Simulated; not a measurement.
# ZnOsO6Sr2, PBE +U: a self-consistent calculation at fixed positions

Program: an electronic-structure code (development build), plane waves with its own PAW datasets. The cell is a known structure type with other elements put in, then strained and with its atoms displaced. It was generated, and needn't be a real material.

## Input

Lengths are in Å, energies in eV and positions fractional. Keys for the starting density, mixing and convergence are left out.

```yaml
crystal:
  lattice:
    - [0.012824, 5.341675, -0.012598]
    - [5.595937, 0.012824, 0.137837]
    - [2.705973, 2.686243, -3.912107]
  atoms:
    - { symbol: Zn, position: [0.519685, 0.492623, 0.99211] }
    - { symbol: Os, position: [0.006576, 0.021311, 0.991436] }
    - { symbol: O, position: [0.209412, 0.298782, 0.991003] }
    - { symbol: O, position: [0.28785, 0.779471, 0.992355] }
    - { symbol: O, position: [0.793007, 0.70664, 0.004446] }
    - { symbol: O, position: [0.71089, 0.19846, 0.043974] }
    - { symbol: O, position: [0.265531, 0.264192, 0.494068] }
    - { symbol: O, position: [0.762597, 0.787823, 0.482826] }
    - { symbol: Sr, position: [0.758087, 0.276711, 0.47281] }
    - { symbol: Sr, position: [0.240508, 0.729084, 0.531868] }
kpoints:
  mp_grid: { grid: [4, 4, 5], shift: [0.0, 0.5, 0.5] }
magnetization:
  spin_polarized: true
  magnetic_field: 5.78
scf:
  occupations: { method: fermi_dirac, width: 0.0102 }
hamiltonian:
  pseudopotentials: { kind: paw }
  xc: pbe
  hubbard:
    projectors: all-electron-ortho-atomic
    sites: [{ species: Os, l: d, u: 2.54, j: 0.99 }]
basis:
  ecutwfc: 420
```

## Result

- Free energy: -25198.0961 eV per cell, -2519.8096 eV per atom (its zero depends on the PAW datasets)
- Energy extrapolated to zero smearing: -25198.0953 eV per cell
- Valence electrons: 84
- k-points at the start of the run: 40
- Spin: collinear
- Total spin moment of the cell: about 2.0 μB

Electrons near each atom are the smooth valence density's integral over a sphere (radii in Å: Zn 1.40, Os 1.40, O 0.95, Sr 1.40). The spheres may overlap, only waves up to 11 Å⁻¹ are summed, and the values aren't ionic charges. The spin moments are the program's own, from other spheres that don't overlap.

| Atom | Electrons | Spin moment, μB |
|---|---|---|
| Zn 1 | 12.27 | 0.01 |
| Os 2 | 15.65 | 0.81 |
| O 3 | 5.78 | 0.09 |
| O 4 | 5.67 | 0.04 |
| O 5 | 5.72 | 0.05 |
| O 6 | 5.81 | 0.09 |
| O 7 | 5.71 | 0.08 |
| O 8 | 5.72 | 0.08 |
| Sr 9 | 8.13 | 0.01 |
| Sr 10 | 8.14 | 0.01 |

Eigenvalues of the Hubbard occupation matrices (spin up; spin down):

- Os 2 5d: 0.47 0.48 0.77 0.87 0.95; 0.40 0.42 0.45 0.47 0.47

Long-wave Fourier components of the smooth valence density, as its integral over the cell times exp(-iG·r), in electrons:

| h k l | d, Å | Re | Im |
|---|---|---|---|
| 0 1 0 | 4.682 | 0.33 | -1.82 |
| 0 1 1 | 4.469 | -0.63 | -1.79 |
| 1 0 1 | 4.442 | 6.52 | 0.96 |
| 1 0 0 | 4.423 | 2.81 | 0.70 |
| 0 0 1 | 3.971 | 18.6 | -0.51 |
| 1 1 1 | 3.872 | 17.6 | -3.37 |
| 1 -1 0 | 3.853 | 16.8 | 0.64 |
| 1 -1 1 | 2.818 | 14.8 | 0.71 |
| 1 1 0 | 2.816 | 15.2 | 0.74 |
| 0 2 1 | 2.795 | 17.3 | -3.24 |
| 1 1 2 | 2.731 | 15.4 | -1.12 |
| 1 -1 -1 | 2.715 | 14.5 | -1.61 |
| 2 0 1 | 2.671 | 16.9 | -1.85 |
| 0 1 -1 | 2.440 | 1.38 | -0.49 |

This state isn't known to be the ground state.
